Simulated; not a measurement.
# K2OsBr6, r2SCAN: a self-consistent calculation at fixed positions

Program: an electronic-structure code (development build), plane waves with its own PAW datasets. The cell is a known structure type with other elements put in, at an estimated volume. It was generated, and needn't be a real material.

## Input

Lengths are in Å, energies in eV and positions fractional. Keys for the starting density, mixing and convergence are left out.

```yaml
crystal:
  lattice:
    - [0.0, 5.02143215, 5.02143215]
    - [5.02143215, 0.0, 5.02143215]
    - [5.02143215, 5.02143215, 0.0]
  atoms:
    - { symbol: K, position: [0.25, 0.25, 0.25] }
    - { symbol: K, position: [0.75, 0.75, 0.75] }
    - { symbol: Os, position: [0.0, 0.0, 0.0] }
    - { symbol: Br, position: [0.757, 0.243, 0.243] }
    - { symbol: Br, position: [0.243, 0.757, 0.243] }
    - { symbol: Br, position: [0.243, 0.757, 0.757] }
    - { symbol: Br, position: [0.757, 0.243, 0.757] }
    - { symbol: Br, position: [0.243, 0.243, 0.757] }
    - { symbol: Br, position: [0.757, 0.757, 0.243] }
kpoints:
  mp_grid: { grid: [3, 3, 3], shift: [0.0, 0.0, 0.0] }
magnetization:
  spin_polarized: false
scf:
  occupations: { method: fermi_dirac, width: 0.0227 }
  lower_state_search: "off"
hamiltonian:
  pseudopotentials: { kind: paw }
  xc: r2scan
basis:
  ecutwfc: 500
```

## Result

- Free energy: -31248.6921 eV per cell, -3472.0769 eV per atom (its zero depends on the PAW datasets)
- Energy extrapolated to zero smearing: -31248.6760 eV per cell
- Valence electrons: 76
- k-points at the start of the run: 4
- Spin: not polarised

Electrons near each atom are the smooth valence density's integral over a sphere (radii in Å: K 1.40, Os 1.40, Br 1.40). The spheres may overlap, only waves up to 11 Å⁻¹ are summed, and the values aren't ionic charges.

| Atom | Electrons |
|---|---|
| K 1 | 7.80 |
| K 2 | 7.80 |
| Os 3 | 14.93 |
| Br 4 | 6.18 |
| Br 5 | 6.18 |
| Br 6 | 6.18 |
| Br 7 | 6.18 |
| Br 8 | 6.18 |
| Br 9 | 6.18 |

Long-wave Fourier components of the smooth valence density, as its integral over the cell times exp(-iG·r), in electrons:

| h k l | d, Å | Re | Im |
|---|---|---|---|
| 0 0 1 | 5.798 | 14.9 | 0.00 |
| 0 1 0 | 5.798 | 14.9 | 0.00 |
| 1 0 0 | 5.798 | 14.9 | 0.00 |
| 1 1 1 | 5.798 | 14.9 | 0.00 |
| 0 1 1 | 5.021 | 9.10 | 0.00 |
| 1 0 1 | 5.021 | 9.10 | 0.00 |
| 1 1 0 | 5.021 | 9.10 | 0.00 |
| 0 1 -1 | 3.551 | 14.4 | 0.00 |
| 1 0 -1 | 3.551 | 14.4 | 0.00 |
| 1 1 2 | 3.551 | 14.4 | 0.00 |
| 1 2 1 | 3.551 | 14.4 | 0.00 |
| 1 -1 0 | 3.551 | 14.4 | 0.00 |
| 2 1 1 | 3.551 | 14.4 | 0.00 |
| 0 1 2 | 3.028 | 8.88 | 0.00 |

This state isn't known to be the ground state.
